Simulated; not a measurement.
# PbGeS4Li2, a composed functional: a self-consistent calculation at fixed positions

Program: an electronic-structure code (development build), plane waves with its own PAW datasets. The cell is strained, with displaced atoms. It was generated, and needn't be a real material.

## Input

Lengths are in Å, energies in eV and positions fractional. Keys for the starting density, mixing and convergence are left out.

```yaml
crystal:
  lattice:
    - [-3.325259, 3.348487, 3.989626]
    - [3.360884, -3.383551, 4.049039]
    - [3.308827, 3.36712, -4.019097]
  atoms:
    - { symbol: Pb, position: [0.989877, 0.000338, 0.995275] }
    - { symbol: Ge, position: [0.503224, 0.505572, 0.000114] }
    - { symbol: S, position: [0.46302, 0.464316, 0.606905] }
    - { symbol: S, position: [0.529493, 0.136074, 0.996924] }
    - { symbol: S, position: [0.863766, 0.86297, 0.389279] }
    - { symbol: S, position: [0.136409, 0.532044, 0.99889] }
    - { symbol: Li, position: [0.754799, 0.25386, 0.50048] }
    - { symbol: Li, position: [0.24538, 0.747023, 0.500299] }
kpoints:
  mp_grid: { grid: [4, 4, 4], shift: [0.5, 0.0, 0.0] }
magnetization:
  spin_polarized: false
scf:
  occupations: { method: fermi_dirac, width: 0.0628 }
  lower_state_search: "off"
hamiltonian:
  pseudopotentials: { kind: paw }
  xc: { exchange: { pbe: 0.59, b88: 0.41 }, correlation: pbe }
basis:
  ecutwfc: 420
```

## Result

- Free energy: -20253.4538 eV per cell, -2531.6817 eV per atom (its zero depends on the PAW datasets)
- Energy extrapolated to zero smearing: -20253.4538 eV per cell
- Valence electrons: 58
- k-points at the start of the run: 32
- Spin: not polarised

Electrons near each atom are the smooth valence density's integral over a sphere (radii in Å: Pb 1.40, Ge 1.40, S 1.32, Li 1.40). The spheres may overlap, only waves up to 11 Å⁻¹ are summed, and the values aren't ionic charges.

| Atom | Electrons |
|---|---|
| Pb 1 | 11.73 |
| Ge 2 | 13.15 |
| S 3 | 5.32 |
| S 4 | 5.28 |
| S 5 | 5.31 |
| S 6 | 5.29 |
| Li 7 | 2.69 |
| Li 8 | 2.71 |

Long-wave Fourier components of the smooth valence density, as the integral over the cell of the density times exp(-iG·r), in electrons:

| h k l | d, Å | Re | Im |
|---|---|---|---|
| 0 1 -1 | 5.176 | -4.22 | 0.32 |
| 0 1 0 | 5.155 | -4.16 | 0.31 |
| 1 0 0 | 5.132 | -3.96 | 0.70 |
| 1 0 -1 | 5.111 | -4.45 | 0.91 |
| 1 -1 0 | 4.744 | 19.2 | 0.81 |
| 0 0 1 | 4.721 | 19.4 | 0.35 |
| 1 1 -1 | 4.019 | 8.63 | -0.32 |
| 1 -1 1 | 3.358 | 12.3 | 0.77 |
| 1 -1 -1 | 3.335 | 12.4 | 0.55 |
| 0 2 -1 | 3.086 | 20.5 | -9.73 |
| 1 1 0 | 3.061 | 20.3 | 8.65 |
| 1 1 -2 | 3.060 | 20.3 | 7.93 |
| 2 0 -1 | 3.048 | 20.4 | -8.22 |
| 1 -2 1 | 2.826 | -1.07 | -4.70 |

This state isn't known to be the ground state.
